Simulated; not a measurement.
# KOs2Cr, a composed functional: a self-consistent calculation at fixed positions

Program: an electronic-structure code (development build), plane waves with its own PAW datasets. The cell is a known structure type with other elements put in, at an estimated volume. It was generated, and needn't be a real material.

## Input

Lengths are in Å, energies in eV and positions fractional. Keys for the starting density, mixing and convergence are left out.

```yaml
crystal:
  lattice:
    - [3.292366, 0.0, 0.0]
    - [-1.646183, 2.851284, 0.0]
    - [-1.646183, 0.950428, 6.450181]
  atoms:
    - { symbol: K, position: [0.0, 0.0, 0.0] }
    - { symbol: Os, position: [0.2241, 0.7759, 0.6723] }
    - { symbol: Os, position: [0.7759, 0.2241, 0.3277] }
    - { symbol: Cr, position: [0.5, 0.5, 0.5] }
kpoints:
  mp_grid: { grid: [4, 4, 2], shift: [0, 0, 0] }
magnetization:
  spin_polarized: false
scf:
  occupations: { method: fermi_dirac }
hamiltonian:
  pseudopotentials: { kind: paw }
  xc:
    exchange: pbe
    correlation: pbe
    exx: { coeff: 0.21, omega: 0.326 }
basis:
  ecutwfc: 420
```

## Result

The hybrid ran on the mesh above. Its free energy and density were then corrected to a 6×6×3 mesh, by adding the change that a PBE run showed between the two meshes.

- Free energy: -27677.3035 eV per cell, -6919.3259 eV per atom (its zero depends on the PAW datasets)
- Valence electrons: 55
- k-points at the start of the run: 14
- Spin: not polarised

Electrons near each atom are the smooth valence density's integral over a sphere (radii in Å: K 1.40, Os 1.40, Cr 1.40). The spheres may overlap, only waves up to 11 Å⁻¹ are summed, and the values aren't ionic charges.

| Atom | Electrons |
|---|---|
| K 1 | 8.25 |
| Os 2 | 15.42 |
| Os 3 | 15.42 |
| Cr 4 | 15.85 |

Long-wave Fourier components of the smooth valence density, as its integral over the cell times exp(-iG·r), in electrons:

| h k l | d, Å | Re | Im |
|---|---|---|---|
| 0 0 1 | 6.450 | -18.2 | 0.00 |
| 0 0 2 | 3.225 | 4.33 | 0.00 |
| 0 1 0 | 2.821 | -1.56 | 0.00 |
| 1 0 0 | 2.821 | -1.56 | 0.00 |
| 1 -1 -1 | 2.821 | -1.56 | 0.00 |
| 1 0 -1 | 2.735 | -2.22 | 0.00 |
| 1 -1 0 | 2.735 | -2.22 | 0.00 |
| 0 1 1 | 2.735 | -2.22 | 0.00 |
| 1 0 1 | 2.456 | 23.5 | 0.00 |
| 1 -1 -2 | 2.456 | 23.5 | 0.00 |
| 0 1 -1 | 2.456 | 23.5 | 0.00 |
| 0 1 2 | 2.296 | 5.63 | 0.00 |
| 1 0 -2 | 2.296 | 5.63 | 0.00 |
| 1 -1 1 | 2.296 | 5.64 | 0.00 |

This state isn't known to be the ground state.
